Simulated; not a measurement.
# Ce2Ni4, PBE: a self-consistent calculation at fixed positions

Program: an electronic-structure code (development build), plane waves with its own PAW datasets. The cell matches entry 1540987 of the Crystallography Open Database, at 1.037 times its volume per atom.

## Input

Lengths are in Å, energies in eV and positions fractional. Keys for the starting density, mixing and convergence are left out.

```yaml
crystal:
  lattice:
    - [0.0, 3.66779372, 3.66779372]
    - [3.66779372, 0.0, 3.66779372]
    - [3.66779372, 3.66779372, 0.0]
  atoms:
    - { symbol: Ce, position: [0.0, 0.0, 0.0], spin: 1.36 }
    - { symbol: Ce, position: [0.25, 0.25, 0.25], spin: -1.36 }
    - { symbol: Ni, position: [0.625, 0.625, 0.625], spin: 4.48 }
    - { symbol: Ni, position: [0.125, 0.625, 0.625], spin: -4.48 }
    - { symbol: Ni, position: [0.625, 0.625, 0.125], spin: 4.48 }
    - { symbol: Ni, position: [0.625, 0.125, 0.625], spin: -4.48 }
kpoints:
  mp_grid: { grid: [4, 4, 4], shift: [0.0, 0.0, 0.0] }
magnetization:
  spin_polarized: true
scf:
  occupations: { method: fermi_dirac, width: 0.0488 }
  lower_state_search: "off"
hamiltonian:
  pseudopotentials: { kind: paw }
  xc: pbe
basis:
  ecutwfc: 420
```

## Result

- Free energy: -36512.2287 eV per cell, -6085.3715 eV per atom (its zero depends on the PAW datasets)
- Valence electrons: 96
- Spin: collinear
- Total spin moment of the cell: about -1.3 μB

Electrons near each atom are the smooth valence density's integral over a sphere (radii in Å: Ce 1.40, Ni 1.38). The spheres may overlap, only waves up to 11 Å⁻¹ are summed, and the values aren't ionic charges. The spin moments are the program's own, from other spheres that don't overlap.

| Atom | Electrons | Spin moment, μB |
|---|---|---|
| Ce 1 | 9.54 | -0.50 |
| Ce 2 | 9.54 | -0.50 |
| Ni 3 | 17.66 | -0.01 |
| Ni 4 | 17.66 | -0.01 |
| Ni 5 | 17.66 | -0.01 |
| Ni 6 | 17.66 | -0.01 |

Long-wave Fourier components of the smooth valence density, as its integral over the cell times exp(-iG·r), in electrons:

| h k l | d, Å | Re | Im |
|---|---|---|---|
| 0 0 1 | 4.235 | -14.8 | 14.8 |
| 0 1 0 | 4.235 | -14.8 | 14.8 |
| 1 0 0 | 4.235 | -14.8 | 14.8 |
| 1 1 1 | 4.235 | -14.8 | -14.8 |
| 0 1 -1 | 2.594 | 6.77 | 0.00 |
| 1 0 -1 | 2.594 | 6.77 | 0.00 |
| 1 1 2 | 2.594 | 6.77 | 0.00 |
| 1 2 1 | 2.594 | 6.77 | 0.00 |
| 1 -1 0 | 2.594 | 6.77 | 0.00 |
| 2 1 1 | 2.594 | 6.77 | 0.00 |
| 0 1 2 | 2.212 | 18.2 | 18.2 |
| 0 2 1 | 2.212 | 18.2 | 18.2 |
| 1 0 2 | 2.212 | 18.2 | 18.2 |
| 1 1 -1 | 2.212 | 18.2 | -18.2 |

This state isn't known to be the ground state. An open f shell has many self-consistent states, and a run often ends in a higher one.
